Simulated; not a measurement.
# Ba2In2Cl2O5, PBE: a self-consistent calculation at fixed positions

Program: an electronic-structure code (development build), plane waves with its own PAW datasets. The cell is a crystal's, with a point defect. It was generated, and needn't be a real material.

## Input

Lengths are in Å, energies in eV and positions fractional. Keys for the starting density, mixing and convergence are left out.

```yaml
crystal:
  lattice:
    - [-0.005593, 4.103455, -0.054567]
    - [4.227943, -0.005593, -0.033349]
    - [2.212505, 2.214734, -12.832868]
  atoms:
    - { symbol: Ba, position: [0.465388, 0.516259, 0.009334] }
    - { symbol: Ba, position: [0.695115, 0.599382, 0.691764] }
    - { symbol: In, position: [0.111127, 0.044268, 0.843286] }
    - { symbol: In, position: [0.890662, 0.950888, 0.154893] }
    - { symbol: Cl, position: [0.231203, 0.223915, 0.598084] }
    - { symbol: Cl, position: [0.836789, 0.793659, 0.41141] }
    - { symbol: O, position: [0.564654, 0.065229, 0.814389] }
    - { symbol: O, position: [0.09879, 0.596345, 0.826537] }
    - { symbol: O, position: [0.453747, 0.863142, 0.181941] }
    - { symbol: O, position: [0.893614, 0.43147, 0.18124] }
    - { symbol: O, position: [0.985161, 0.97544, 0.010444] }
kpoints:
  mp_grid: { grid: [5, 4, 2], shift: [0.0, 0.5, 0.5] }
magnetization:
  spin_polarized: false
scf:
  occupations: { method: gaussian, width: 0.1365 }
  lower_state_search: "off"
hamiltonian:
  pseudopotentials: { kind: paw }
  xc: pbe
basis:
  ecutwfc: 420
```

## Result

- Free energy: -28092.1215 eV per cell, -2553.8292 eV per atom (its zero depends on the PAW datasets)
- Energy extrapolated to zero smearing: -28092.0474 eV per cell
- Valence electrons: 90
- k-points at the start of the run: 20
- Spin: not polarised

Electrons near each atom are the smooth valence density's integral over a sphere (radii in Å: Ba 1.40, In 1.40, Cl 1.28, O 0.95). The spheres may overlap, only waves up to 11 Å⁻¹ are summed, and the values aren't ionic charges.

| Atom | Electrons |
|---|---|
| Ba 1 | 7.36 |
| Ba 2 | 7.44 |
| In 3 | 12.12 |
| In 4 | 12.35 |
| Cl 5 | 6.22 |
| Cl 6 | 5.92 |
| O 7 | 5.76 |
| O 8 | 5.69 |
| O 9 | 5.62 |
| O 10 | 5.49 |
| O 11 | 5.77 |

Long-wave Fourier components of the smooth valence density, as its integral over the cell times exp(-iG·r), in electrons:

| h k l | d, Å | Re | Im |
|---|---|---|---|
| 0 0 1 | 12.784 | 24.5 | 8.03 |
| 0 0 2 | 6.392 | -10.9 | -6.72 |
| 0 0 3 | 4.261 | -21.3 | -4.67 |
| 0 1 1 | 4.182 | 16.7 | -0.67 |
| 0 1 0 | 4.160 | 14.5 | 7.25 |
| 1 0 1 | 4.067 | 18.1 | -4.30 |
| 1 0 0 | 4.034 | 14.0 | 4.18 |
| 0 1 2 | 3.811 | -3.38 | 2.04 |
| 0 1 -1 | 3.764 | 1.44 | 3.80 |
| 1 0 2 | 3.735 | 7.20 | -1.28 |
| 1 0 -1 | 3.659 | -5.86 | 0.70 |
| 0 1 3 | 3.284 | -7.02 | -0.99 |
| 1 0 3 | 3.242 | -0.27 | 1.05 |
| 0 1 -2 | 3.233 | -1.20 | -4.66 |

This state isn't known to be the ground state.
